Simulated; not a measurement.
# BrI2NMo6, a composed functional: a self-consistent calculation at fixed positions

Program: an electronic-structure code (development build), plane waves with its own PAW datasets. The cell is a known structure type with other elements put in, at an estimated volume. It was generated, and needn't be a real material.

## Input

Lengths are in Å, energies in eV and positions fractional. Keys for the starting density, mixing and convergence are left out.

```yaml
crystal:
  lattice:
    - [0.0, 4.83259724, 4.83259724]
    - [4.83259724, 0.0, 4.83259724]
    - [4.83259724, 4.83259724, 0.0]
  atoms:
    - { symbol: Br, position: [0.0, 0.0, 0.0] }
    - { symbol: I, position: [0.75, 0.75, 0.75] }
    - { symbol: I, position: [0.25, 0.25, 0.25] }
    - { symbol: "N", position: [0.5, 0.5, 0.5] }
    - { symbol: Mo, position: [0.6834, 0.3166, 0.6834] }
    - { symbol: Mo, position: [0.6834, 0.3166, 0.3166] }
    - { symbol: Mo, position: [0.3166, 0.6834, 0.3166] }
    - { symbol: Mo, position: [0.3166, 0.6834, 0.6834] }
    - { symbol: Mo, position: [0.6834, 0.6834, 0.3166] }
    - { symbol: Mo, position: [0.3166, 0.3166, 0.6834] }
kpoints:
  mp_grid: { grid: [3, 3, 3], shift: [0.0, 0.0, 0.0] }
magnetization:
  spin_polarized: false
scf:
  occupations: { method: fermi_dirac }
  lower_state_search: "off"
hamiltonian:
  pseudopotentials: { kind: paw }
  xc: { exchange: rpw86, correlation: pbe }
basis:
  ecutwfc: 420
```

## Result

- Free energy: -48303.2452 eV per cell, -4830.3245 eV per atom (its zero depends on the PAW datasets)
- Energy extrapolated to zero smearing: -48303.0587 eV per cell
- Valence electrons: 130
- k-points at the start of the run: 4
- Spin: not polarised

Electrons near each atom are the smooth valence density's integral over a sphere (radii in Å: Br 1.40, I 1.40, N 1.02, Mo 1.40). The spheres may overlap, only waves up to 11 Å⁻¹ are summed, and the values aren't ionic charges.

| Atom | Electrons |
|---|---|
| Br 1 | 6.09 |
| I 2 | 14.99 |
| I 3 | 14.99 |
| N 4 | 6.71 |
| Mo 5 | 13.47 |
| Mo 6 | 13.47 |
| Mo 7 | 13.47 |
| Mo 8 | 13.47 |
| Mo 9 | 13.47 |
| Mo 10 | 13.47 |

Long-wave Fourier components of the smooth valence density, as its integral over the cell times exp(-iG·r), in electrons:

| h k l | d, Å | Re | Im |
|---|---|---|---|
| 0 0 1 | 5.580 | -27.7 | 0.00 |
| 0 1 0 | 5.580 | -27.7 | 0.00 |
| 1 0 0 | 5.580 | -27.7 | 0.00 |
| 1 1 1 | 5.580 | -27.7 | 0.00 |
| 0 1 1 | 4.833 | 11.1 | 0.00 |
| 1 0 1 | 4.833 | 11.1 | 0.00 |
| 1 1 0 | 4.833 | 11.1 | 0.00 |
| 0 1 -1 | 3.417 | 23.9 | 0.00 |
| 1 0 -1 | 3.417 | 23.9 | 0.00 |
| 1 1 2 | 3.417 | 23.9 | 0.00 |
| 1 2 1 | 3.417 | 23.9 | 0.00 |
| 1 -1 0 | 3.417 | 23.9 | 0.00 |
| 2 1 1 | 3.417 | 23.9 | 0.00 |
| 0 1 2 | 2.914 | 1.67 | 0.00 |

This state isn't known to be the ground state.
